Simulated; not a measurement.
# Fe6O8, a composed functional: a self-consistent calculation at fixed positions

Program: an electronic-structure code (development build), plane waves with its own PAW datasets. The cell is a crystal's, with a point defect. It was generated, and needn't be a real material. It carries a charge of +2 e.

## Input

Lengths are in Å, energies in eV and positions fractional. Keys for the starting density, mixing and convergence are left out.

```yaml
crystal:
  lattice:
    - [-0.019506, 4.221719, 4.196845]
    - [4.236088, -0.031988, 4.209327]
    - [4.210184, 4.208298, -0.006085]
  atoms:
    - { symbol: Fe, position: [0.122589, 0.122236, 0.148468] }
    - { symbol: Fe, position: [0.864916, 0.874645, 0.896342] }
    - { symbol: O, position: [0.513216, 0.532661, 0.488104] }
    - { symbol: Fe, position: [0.967196, 0.560974, 0.471161] }
    - { symbol: Fe, position: [0.51509, 0.483948, 0.995568] }
    - { symbol: Fe, position: [0.523854, 0.021141, 0.4833] }
    - { symbol: O, position: [0.276891, 0.264256, 0.253791] }
    - { symbol: O, position: [0.273202, 0.773079, 0.713847] }
    - { symbol: O, position: [0.265285, 0.286589, 0.726536] }
    - { symbol: Fe, position: [0.734886, 0.288327, 0.717627] }
    - { symbol: O, position: [0.735466, 0.249004, 0.268936] }
    - { symbol: O, position: [0.731559, 0.749402, 0.761277] }
    - { symbol: O, position: [0.28014, 0.718639, 0.225874] }
    - { symbol: O, position: [0.765351, 0.742346, 0.270152] }
kpoints:
  mp_grid: { grid: [4, 4, 4], shift: [0.0, 0.5, 0.0] }
magnetization:
  spin_polarized: false
scf:
  occupations: { method: fermi_dirac }
  lower_state_search: "off"
hamiltonian:
  pseudopotentials: { kind: paw }
  xc: { exchange: r2scan, correlation: pbesol }
total_charge: 2
basis:
  ecutwfc: 500
```

## Result

- Free energy: -31499.4651 eV per cell, -2249.9618 eV per atom (its zero depends on the PAW datasets)
- Energy extrapolated to zero smearing: -31499.2219 eV per cell
- Valence electrons: 142
- k-points at the start of the run: 32
- Spin: not polarised

Electrons near each atom are the smooth valence density's integral over a sphere (radii in Å: Fe 1.40, O 0.95). The spheres may overlap, only waves up to 11 Å⁻¹ are summed, and the values aren't ionic charges.

| Atom | Electrons |
|---|---|
| Fe 1 | 15.56 |
| Fe 2 | 16.13 |
| O 3 | 5.29 |
| Fe 4 | 16.36 |
| Fe 5 | 16.14 |
| Fe 6 | 15.87 |
| O 7 | 5.62 |
| O 8 | 5.43 |
| O 9 | 5.40 |
| Fe 10 | 16.37 |
| O 11 | 5.60 |
| O 12 | 5.62 |
| O 13 | 5.52 |
| O 14 | 5.72 |

Long-wave Fourier components of the smooth valence density, as the integral over the cell of the density times exp(-iG·r), in electrons:

| h k l | d, Å | Re | Im |
|---|---|---|---|
| 0 1 0 | 4.904 | -4.03 | -4.85 |
| 1 0 0 | 4.884 | -5.31 | 15.8 |
| 0 0 1 | 4.864 | -4.63 | 1.61 |
| 1 1 1 | 4.854 | 18.1 | 9.26 |
| 0 1 1 | 4.233 | -0.41 | -3.11 |
| 1 0 1 | 4.231 | -15.5 | -8.03 |
| 1 1 0 | 4.206 | 0.21 | 4.31 |
| 1 -1 0 | 3.009 | 10.9 | -9.56 |
| 0 1 -1 | 2.989 | 7.76 | 2.50 |
| 1 2 1 | 2.986 | -22.5 | 0.51 |
| 1 0 -1 | 2.981 | 21.9 | 0.68 |
| 1 1 2 | 2.976 | -35.3 | -3.13 |
| 2 1 1 | 2.976 | -36.3 | 5.68 |
| 1 -1 1 | 2.561 | 42.3 | -0.85 |

This state isn't known to be the ground state. Spin polarisation was switched off, and a magnetic state may lie much lower.
